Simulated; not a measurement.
# CrBa2S4, a composed functional: a self-consistent calculation at fixed positions

Program: an electronic-structure code (development build), plane waves with its own PAW datasets. The cell is a known structure type with other elements put in, at an estimated volume. It was generated, and needn't be a real material.

## Input

Lengths are in Å, energies in eV and positions fractional. Keys for the starting density, mixing and convergence are left out.

```yaml
crystal:
  lattice:
    - [0.0, 4.46899565, 0.0]
    - [4.46899565, 0.0, 0.0]
    - [2.23449832, 2.23449832, -7.17960986]
  atoms:
    - { symbol: Cr, position: [0.0, 0.0, 0.0] }
    - { symbol: Ba, position: [0.355, 0.355, 0.29] }
    - { symbol: Ba, position: [0.645, 0.645, 0.71] }
    - { symbol: S, position: [0.0, 0.5, 0.0] }
    - { symbol: S, position: [0.5, 0.0, 0.0] }
    - { symbol: S, position: [0.155, 0.155, 0.69] }
    - { symbol: S, position: [0.845, 0.845, 0.31] }
kpoints:
  mp_grid: { grid: [4, 4, 3], shift: [0.5, 0.5, 0.5] }
magnetization:
  spin_polarized: false
scf:
  occupations: { method: fermi_dirac }
  lower_state_search: "off"
hamiltonian:
  pseudopotentials: { kind: paw }
  xc: { exchange: rpw86, correlation: lda }
basis:
  ecutwfc: 420
```

## Result

- Free energy: -19304.4909 eV per cell, -2757.7844 eV per atom (its zero depends on the PAW datasets)
- Energy extrapolated to zero smearing: -19304.3963 eV per cell
- Valence electrons: 58
- k-points at the start of the run: 16
- Spin: not polarised

Electrons near each atom are the smooth valence density's integral over a sphere (radii in Å: Cr 1.40, Ba 1.40, S 1.32). The spheres may overlap, only waves up to 11 Å⁻¹ are summed, and the values aren't ionic charges.

| Atom | Electrons |
|---|---|
| Cr 1 | 14.19 |
| Ba 2 | 7.47 |
| Ba 3 | 7.47 |
| S 4 | 5.68 |
| S 5 | 5.68 |
| S 6 | 5.59 |
| S 7 | 5.59 |

Long-wave Fourier components of the smooth valence density, as its integral over the cell times exp(-iG·r), in electrons:

| h k l | d, Å | Re | Im |
|---|---|---|---|
| 0 0 1 | 7.180 | 15.4 | 0.00 |
| 0 1 1 | 4.267 | 8.96 | 0.00 |
| 1 0 0 | 4.267 | 8.96 | 0.00 |
| 1 0 1 | 4.267 | 8.96 | 0.00 |
| 0 1 0 | 4.267 | 8.96 | 0.00 |
| 0 0 2 | 3.590 | 4.10 | 0.00 |
| 1 0 -1 | 3.267 | 11.0 | 0.00 |
| 0 1 2 | 3.267 | 11.0 | 0.00 |
| 0 1 -1 | 3.267 | 11.0 | 0.00 |
| 1 0 2 | 3.267 | 11.0 | 0.00 |
| 1 1 1 | 3.160 | 17.3 | 0.00 |
| 1 -1 0 | 3.160 | 17.3 | 0.00 |
| 1 1 0 | 2.892 | 0.44 | 0.00 |
| 1 1 2 | 2.892 | 0.44 | 0.00 |

This state isn't known to be the ground state.
